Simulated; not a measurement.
# C6K2Ir, r2SCAN: a self-consistent calculation at fixed positions

Program: an electronic-structure code (development build), plane waves with its own PAW datasets. The cell is a known structure type with other elements put in, then strained and with its atoms displaced. It was generated, and needn't be a real material.

## Input

Lengths are in Å, energies in eV and positions fractional. Keys for the starting density, mixing and convergence are left out.

```yaml
crystal:
  lattice:
    - [5.590981, 0.008479, -0.095014]
    - [-2.788147, 4.806462, 0.074363]
    - [-0.076332, 0.024913, 4.561049]
  atoms:
    - { symbol: C, position: [0.164552, 0.839099, 0.244264] }
    - { symbol: C, position: [0.200537, 0.335225, 0.254418] }
    - { symbol: C, position: [0.64874, 0.828754, 0.204676] }
    - { symbol: C, position: [0.820065, 0.11742, 0.772828] }
    - { symbol: C, position: [0.339788, 0.164154, 0.736309] }
    - { symbol: C, position: [0.858081, 0.677872, 0.749429] }
    - { symbol: K, position: [0.308658, 0.684041, 0.695093] }
    - { symbol: K, position: [0.591917, 0.277202, 0.265779] }
    - { symbol: Ir, position: [0.999008, 0.978467, 0.046683] }
kpoints:
  mp_grid: { grid: [4, 4, 4], shift: [0.5, 0.0, 0.0] }
magnetization:
  spin_polarized: false
scf:
  occupations: { method: fermi_dirac }
  lower_state_search: "off"
hamiltonian:
  pseudopotentials: { kind: paw }
  xc: r2scan
basis:
  ecutwfc: 500
```

## Result

- Free energy: -16516.4026 eV per cell, -1835.1558 eV per atom (its zero depends on the PAW datasets)
- Energy extrapolated to zero smearing: -16516.3020 eV per cell
- Valence electrons: 59
- k-points at the start of the run: 32
- Spin: not polarised

Electrons near each atom are the smooth valence density's integral over a sphere (radii in Å: C 1.06, K 1.40, Ir 1.40). The spheres may overlap, only waves up to 11 Å⁻¹ are summed, and the values aren't ionic charges.

| Atom | Electrons |
|---|---|
| C 1 | 3.92 |
| C 2 | 3.38 |
| C 3 | 3.51 |
| C 4 | 3.37 |
| C 5 | 3.22 |
| C 6 | 3.32 |
| K 7 | 8.08 |
| K 8 | 8.13 |
| Ir 9 | 17.51 |

Long-wave Fourier components of the smooth valence density, as its integral over the cell times exp(-iG·r), in electrons:

| h k l | d, Å | Re | Im |
|---|---|---|---|
| 1 0 0 | 4.839 | 7.42 | -3.21 |
| 1 -1 0 | 4.825 | 9.45 | -3.46 |
| 0 1 0 | 4.811 | 13.5 | 2.11 |
| 0 0 1 | 4.559 | 10.5 | -4.17 |
| 1 -1 -1 | 3.373 | 17.1 | 3.65 |
| 1 0 -1 | 3.358 | 8.24 | 2.27 |
| 0 1 1 | 3.328 | 5.68 | -2.58 |
| 0 1 -1 | 3.291 | 17.5 | 4.36 |
| 1 0 1 | 3.280 | 14.3 | 2.75 |
| 1 -1 1 | 3.258 | 6.44 | -5.72 |
| 2 -1 0 | 2.794 | 13.1 | 1.99 |
| 1 1 0 | 2.785 | 13.0 | 6.34 |
| 1 -2 0 | 2.778 | 13.9 | -0.56 |
| 2 0 0 | 2.420 | 1.61 | -0.49 |

This state isn't known to be the ground state.
